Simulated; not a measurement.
# Co2O6BaSm, PBE: a self-consistent calculation at fixed positions

Program: an electronic-structure code (development build), plane waves with its own PAW datasets. The cell is a known structure type with other elements put in, then strained and with its atoms displaced. It was generated, and needn't be a real material.

## Input

Lengths are in Å, energies in eV and positions fractional. Keys for the starting density, mixing and convergence are left out.

```yaml
crystal:
  lattice:
    - [3.799521, 0.040335, -0.029962]
    - [0.040335, 3.750044, -0.025621]
    - [-0.058506, -0.05003, 7.364522]
  atoms:
    - { symbol: Co, position: [0.507999, 0.505943, 0.26112] }
    - { symbol: Co, position: [0.502939, 0.507199, 0.772811] }
    - { symbol: O, position: [0.513806, 0.023723, 0.228641] }
    - { symbol: O, position: [0.02337, 0.521848, 0.224547] }
    - { symbol: O, position: [0.485099, 0.014641, 0.780132] }
    - { symbol: O, position: [0.995266, 0.546815, 0.79256] }
    - { symbol: Ba, position: [0.993864, 0.001847, 0.998468] }
    - { symbol: Sm, position: [0.041141, 0.013545, 0.510388] }
    - { symbol: O, position: [0.501961, 0.488609, 0.010513] }
    - { symbol: O, position: [0.490781, 0.515055, 0.505936] }
kpoints:
  mp_grid: { grid: [5, 5, 3], shift: [0.5, 0.0, 0.5] }
magnetization:
  spin_polarized: false
scf:
  occupations: { method: fermi_dirac }
  lower_state_search: "off"
hamiltonian:
  pseudopotentials: { kind: paw }
  xc: pbe
basis:
  ecutwfc: 420
```

## Result

- Free energy: -27846.6870 eV per cell, -2784.6687 eV per atom (its zero depends on the PAW datasets)
- Energy extrapolated to zero smearing: -27846.2272 eV per cell
- Valence electrons: 96
- k-points at the start of the run: 38
- Spin: not polarised

Electrons near each atom are the smooth valence density's integral over a sphere (radii in Å: Co 1.39, O 0.95, Ba 1.40, Sm 1.40). The spheres may overlap, only waves up to 11 Å⁻¹ are summed, and the values aren't ionic charges.

| Atom | Electrons |
|---|---|
| Co 1 | 18.28 |
| Co 2 | 18.27 |
| O 3 | 5.69 |
| O 4 | 5.67 |
| O 5 | 5.73 |
| O 6 | 5.72 |
| Ba 7 | 7.77 |
| Sm 8 | 13.57 |
| O 9 | 5.77 |
| O 10 | 5.71 |

Long-wave Fourier components of the smooth valence density, as its integral over the cell times exp(-iG·r), in electrons:

| h k l | d, Å | Re | Im |
|---|---|---|---|
| 0 0 1 | 7.363 | -0.26 | 0.51 |
| 1 0 0 | 3.799 | -22.3 | -2.42 |
| 0 1 0 | 3.749 | -21.7 | 1.23 |
| 0 0 2 | 3.682 | -19.9 | 4.95 |
| 1 0 -1 | 3.397 | -6.00 | 2.03 |
| 0 1 -1 | 3.359 | -5.53 | -0.86 |
| 1 0 1 | 3.354 | -4.75 | 3.68 |
| 0 1 1 | 3.323 | -7.60 | 1.43 |
| 1 1 0 | 2.697 | 25.6 | -1.00 |
| 1 0 -2 | 2.664 | 25.4 | 2.27 |
| 0 1 -2 | 2.645 | 24.9 | 3.18 |
| 1 -1 0 | 2.640 | 25.3 | -3.03 |
| 1 0 2 | 2.623 | 24.1 | -6.88 |
| 0 1 2 | 2.610 | 23.1 | -7.37 |

This state isn't known to be the ground state.
